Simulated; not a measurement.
# Cl, PBE: a self-consistent calculation at fixed positions

Program: an electronic-structure code (development build), plane waves with its own PAW datasets. The system is an isolated atom, molecule or cluster in a periodic box.

## Input

Lengths are in Å, energies in eV and positions fractional. Keys for the starting density, mixing and convergence are left out.

```yaml
crystal:
  lattice:
    - [8.953154, 0.0, 0.0]
    - [0.0, 11.82431, 0.0]
    - [0.0, 0.0, 10.736287]
  atoms:
    - { symbol: Cl, position: [0.820141, 0.586042, 0.457693] }
kpoints:
  mp_grid: { grid: [1, 1, 1], shift: [0.0, 0.0, 0.0] }
magnetization:
  spin_polarized: false
scf:
  occupations: { method: fermi_dirac }
  lower_state_search: "off"
hamiltonian:
  pseudopotentials: { kind: paw }
  xc: pbe
basis:
  ecutwfc: 420
```

## Result

- Free energy: -1077.9607 eV per cell, -1077.9607 eV per atom (its zero depends on the PAW datasets)
- Energy extrapolated to zero smearing: -1077.8255 eV per cell
- Valence electrons: 7
- k-points at the start of the run: 1
- Spin: not polarised

Electrons near each atom are the smooth valence density's integral over a sphere (radii in Å: Cl 1.28). The spheres may overlap, only waves up to 11 Å⁻¹ are summed, and the values aren't ionic charges.

| Atom | Electrons |
|---|---|
| Cl 1 | 5.82 |

Long-wave Fourier components of the smooth valence density, as its integral over the cell times exp(-iG·r), in electrons:

| h k l | d, Å | Re | Im |
|---|---|---|---|
| 0 1 0 | 11.824 | -5.72 | 3.43 |
| 0 0 1 | 10.736 | -6.37 | -1.73 |
| 1 0 0 | 8.953 | 2.74 | 5.82 |
| 0 1 1 | 7.949 | 6.05 | -1.71 |
| 0 1 -1 | 7.949 | 4.35 | -4.54 |
| 1 1 0 | 7.138 | -5.09 | -3.41 |
| 1 -1 0 | 7.138 | 0.61 | -6.10 |
| 1 0 1 | 6.876 | -1.06 | -5.97 |
| 1 0 -1 | 6.876 | -3.94 | -4.61 |
| 1 1 1 | 5.944 | 3.79 | 4.36 |
| 1 1 -1 | 5.944 | 5.48 | 1.84 |
| 1 -1 1 | 5.944 | -2.07 | 5.40 |
| 1 -1 -1 | 5.944 | 0.95 | 5.71 |
| 0 2 0 | 5.912 | 2.71 | -5.09 |

This state isn't known to be the ground state.
